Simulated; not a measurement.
# Tl2Fe2Se4, PBE: a self-consistent calculation at fixed positions

Program: an electronic-structure code (development build), plane waves with its own PAW datasets. The cell is a known structure type with other elements put in, then strained and with its atoms displaced. It was generated, and needn't be a real material.

## Input

Lengths are in Å, energies in eV and positions fractional. Keys for the starting density, mixing and convergence are left out.

```yaml
crystal:
  lattice:
    - [-0.101235, 5.495099, 0.08702]
    - [6.477887, -2.85868, -0.153879]
    - [3.083828, 2.595572, -6.214911]
  atoms:
    - { symbol: Tl, position: [0.013456, 0.700165, 0.642502] }
    - { symbol: Tl, position: [0.997216, 0.30244, 0.34299] }
    - { symbol: Fe, position: [0.232845, 0.976566, 0.001977] }
    - { symbol: Fe, position: [0.740024, 0.031318, 0.006495] }
    - { symbol: Se, position: [0.245519, 0.205162, 0.691858] }
    - { symbol: Se, position: [0.782951, 0.775685, 0.279548] }
    - { symbol: Se, position: [0.459842, 0.778269, 0.867824] }
    - { symbol: Se, position: [0.57901, 0.289029, 0.094658] }
kpoints:
  mp_grid: { grid: [4, 3, 3], shift: [0.5, 0.0, 0.0] }
magnetization:
  spin_polarized: false
scf:
  occupations: { method: fermi_dirac }
  lower_state_search: "off"
hamiltonian:
  pseudopotentials: { kind: paw }
  xc: pbe
basis:
  ecutwfc: 420
```

## Result

- Free energy: -53726.0844 eV per cell, -6715.7606 eV per atom (its zero depends on the PAW datasets)
- Energy extrapolated to zero smearing: -53725.9341 eV per cell
- Valence electrons: 122
- k-points at the start of the run: 18
- Spin: not polarised

Electrons near each atom are the smooth valence density's integral over a sphere (radii in Å: Tl 1.40, Fe 1.40, Se 1.40). The spheres may overlap, only waves up to 11 Å⁻¹ are summed, and the values aren't ionic charges.

| Atom | Electrons |
|---|---|
| Tl 1 | 11.13 |
| Tl 2 | 11.12 |
| Fe 3 | 15.82 |
| Fe 4 | 15.49 |
| Se 5 | 14.91 |
| Se 6 | 15.08 |
| Se 7 | 14.91 |
| Se 8 | 14.88 |

Long-wave Fourier components of the smooth valence density, as its integral over the cell times exp(-iG·r), in electrons:

| h k l | d, Å | Re | Im |
|---|---|---|---|
| 0 0 1 | 6.201 | 30.3 | 0.52 |
| 0 1 1 | 5.713 | 21.4 | 3.62 |
| 0 1 0 | 5.697 | 26.9 | -0.10 |
| 1 -1 0 | 5.040 | 6.40 | -5.18 |
| 1 0 1 | 4.862 | 2.65 | 0.00 |
| 1 0 0 | 4.320 | -1.99 | 2.06 |
| 1 -1 1 | 4.293 | -12.4 | -4.30 |
| 1 -1 -1 | 3.617 | -12.7 | 1.91 |
| 0 1 2 | 3.482 | 0.28 | -5.02 |
| 0 1 -1 | 3.471 | 29.6 | -4.82 |
| 1 0 2 | 3.470 | -13.6 | -1.00 |
| 1 -2 0 | 3.395 | 9.05 | 4.21 |
| 1 1 1 | 3.298 | 29.0 | -3.48 |
| 0 2 1 | 3.212 | 35.4 | 6.75 |

This state isn't known to be the ground state.
